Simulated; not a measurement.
# Tm2Pd4Si4, a composed functional: a self-consistent calculation at fixed positions

Program: an electronic-structure code (development build), plane waves with its own PAW datasets. The cell is a slab in vacuum. It was generated, and needn't be a real material.

## Input

Lengths are in Å, energies in eV and positions fractional. Keys for the starting density, mixing and convergence are left out.

```yaml
crystal:
  lattice:
    - [4.094539, 0.0, 0.0]
    - [2.157593, 5.078431, 0.0]
    - [0.0, 0.0, 23.95030749]
  atoms:
    - { symbol: Tm, position: [0.908024, 0.328982, 0.47265544] }
    - { symbol: Tm, position: [0.768375, 0.652336, 0.6450985] }
    - { symbol: Pd, position: [0.163769, 0.717672, 0.44593605] }
    - { symbol: Pd, position: [0.071609, 0.073278, 0.60285266] }
    - { symbol: Pd, position: [0.76189, 0.531382, 0.3549015] }
    - { symbol: Pd, position: [0.546618, 0.969563, 0.53047838] }
    - { symbol: Si, position: [0.39356, 0.295256, 0.3629716] }
    - { symbol: Si, position: [0.194411, 0.679066, 0.5453345] }
    - { symbol: Si, position: [0.559564, 0.937292, 0.41496843] }
    - { symbol: Si, position: [0.443528, 0.271892, 0.58288467] }
kpoints:
  mp_grid: { grid: [5, 4, 1], shift: [0.5, 0.5, 0.0] }
magnetization:
  spin_polarized: false
scf:
  occupations: { method: gaussian, width: 0.0724 }
  lower_state_search: "off"
hamiltonian:
  pseudopotentials: { kind: paw }
  xc:
    exchange: { pbe: { weight: 1.0, kappa: 0.968, mu: 0.1948 } }
    correlation: pbesol
efield:
  axis: 3
  dipole_correction: true
basis:
  ecutwfc: 420
```

## Result

- Free energy: -56192.1247 eV per cell, -5619.2125 eV per atom (its zero depends on the PAW datasets)
- Energy extrapolated to zero smearing: -56192.0606 eV per cell
- Valence electrons: 134
- k-points at the start of the run: 10
- Spin: not polarised

Electrons near each atom are the smooth valence density's integral over a sphere (radii in Å: Tm 1.40, Pd 1.40, Si 1.40). The spheres may overlap, only waves up to 11 Å⁻¹ are summed, and the values aren't ionic charges.

| Atom | Electrons |
|---|---|
| Tm 1 | 20.90 |
| Tm 2 | 20.83 |
| Pd 3 | 17.50 |
| Pd 4 | 17.66 |
| Pd 5 | 17.34 |
| Pd 6 | 17.81 |
| Si 7 | 3.45 |
| Si 8 | 3.72 |
| Si 9 | 3.59 |
| Si 10 | 4.52 |

Long-wave Fourier components of the smooth valence density, as its integral over the cell times exp(-iG·r), in electrons:

| h k l | d, Å | Re | Im |
|---|---|---|---|
| 0 0 1 | 23.950 | -109 | 6.26 |
| 0 0 2 | 11.975 | 51.9 | -7.85 |
| 0 0 3 | 7.983 | 0.30 | 2.69 |
| 0 0 4 | 5.988 | -19.5 | 7.52 |
| 0 1 0 | 5.078 | -9.65 | 10.9 |
| 0 1 1 | 4.968 | -3.02 | 10.2 |
| 0 1 -1 | 4.968 | 7.61 | -20.8 |
| 0 0 5 | 4.790 | 6.05 | -18.1 |
| 0 1 2 | 4.675 | 16.7 | -31.4 |
| 0 1 -2 | 4.675 | 8.60 | 17.8 |
| 0 1 3 | 4.285 | -16.6 | 40.8 |
| 0 1 -3 | 4.285 | -24.3 | -9.42 |
| 0 0 6 | 3.992 | 17.0 | 23.9 |
| 0 1 4 | 3.873 | 0.86 | -34.3 |

This state isn't known to be the ground state.
